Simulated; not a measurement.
# NaBeH3, a composed functional: a self-consistent calculation at fixed positions

Program: an electronic-structure code (development build), plane waves with its own PAW datasets. The cell matches entry 4343940 of the Crystallography Open Database, at 1.048 times its volume per atom.

## Input

Lengths are in Å, energies in eV and positions fractional. Keys for the starting density, mixing and convergence are left out.

```yaml
crystal:
  lattice:
    - [3.3177656, 0.0, 0.0]
    - [0.0, 3.3177656, 0.0]
    - [0.0, 0.0, 3.3177656]
  atoms:
    - { symbol: Na, position: [0.5, 0.5, 0.5] }
    - { symbol: Be, position: [0.0, 0.0, 0.0] }
    - { symbol: H, position: [0.0, 0.0, 0.5] }
    - { symbol: H, position: [0.5, 0.0, 0.0] }
    - { symbol: H, position: [0.0, 0.5, 0.0] }
kpoints:
  mp_grid: { grid: [5, 5, 5], shift: [0.5, 0.5, 0.5] }
magnetization:
  spin_polarized: false
scf:
  occupations: { method: fermi_dirac }
  lower_state_search: "off"
hamiltonian:
  pseudopotentials: { kind: paw }
  xc: { exchange: slater, correlation: none }
basis:
  ecutwfc: 420
```

## Result

- Free energy: -1569.1544 eV per cell, -313.8309 eV per atom (its zero depends on the PAW datasets)
- Energy extrapolated to zero smearing: -1569.1544 eV per cell
- Valence electrons: 14
- k-points at the start of the run: 10
- Spin: not polarised

Electrons near each atom are the smooth valence density's integral over a sphere (radii in Å: Na 1.40, Be 1.31, H 0.66). The spheres may overlap, only waves up to 11 Å⁻¹ are summed, and the values aren't ionic charges.

| Atom | Electrons |
|---|---|
| Na 1 | 8.47 |
| Be 2 | 2.14 |
| H 3 | 0.68 |
| H 4 | 0.68 |
| H 5 | 0.68 |

Long-wave Fourier components of the smooth valence density, as its integral over the cell times exp(-iG·r), in electrons:

| h k l | d, Å | Re | Im |
|---|---|---|---|
| 0 0 1 | 3.318 | -5.47 | 0.00 |
| 0 1 0 | 3.318 | -5.47 | 0.00 |
| 1 0 0 | 3.318 | -5.47 | 0.00 |
| 0 1 1 | 2.346 | 5.49 | 0.00 |
| 0 1 -1 | 2.346 | 5.49 | 0.00 |
| 1 0 1 | 2.346 | 5.49 | 0.00 |
| 1 0 -1 | 2.346 | 5.49 | 0.00 |
| 1 1 0 | 2.346 | 5.49 | 0.00 |
| 1 -1 0 | 2.346 | 5.49 | 0.00 |
| 1 1 1 | 1.915 | -6.40 | 0.00 |
| 1 1 -1 | 1.915 | -6.40 | 0.00 |
| 1 -1 1 | 1.915 | -6.40 | 0.00 |
| 1 -1 -1 | 1.915 | -6.40 | 0.00 |
| 0 0 2 | 1.659 | 5.41 | 0.00 |

This state isn't known to be the ground state.
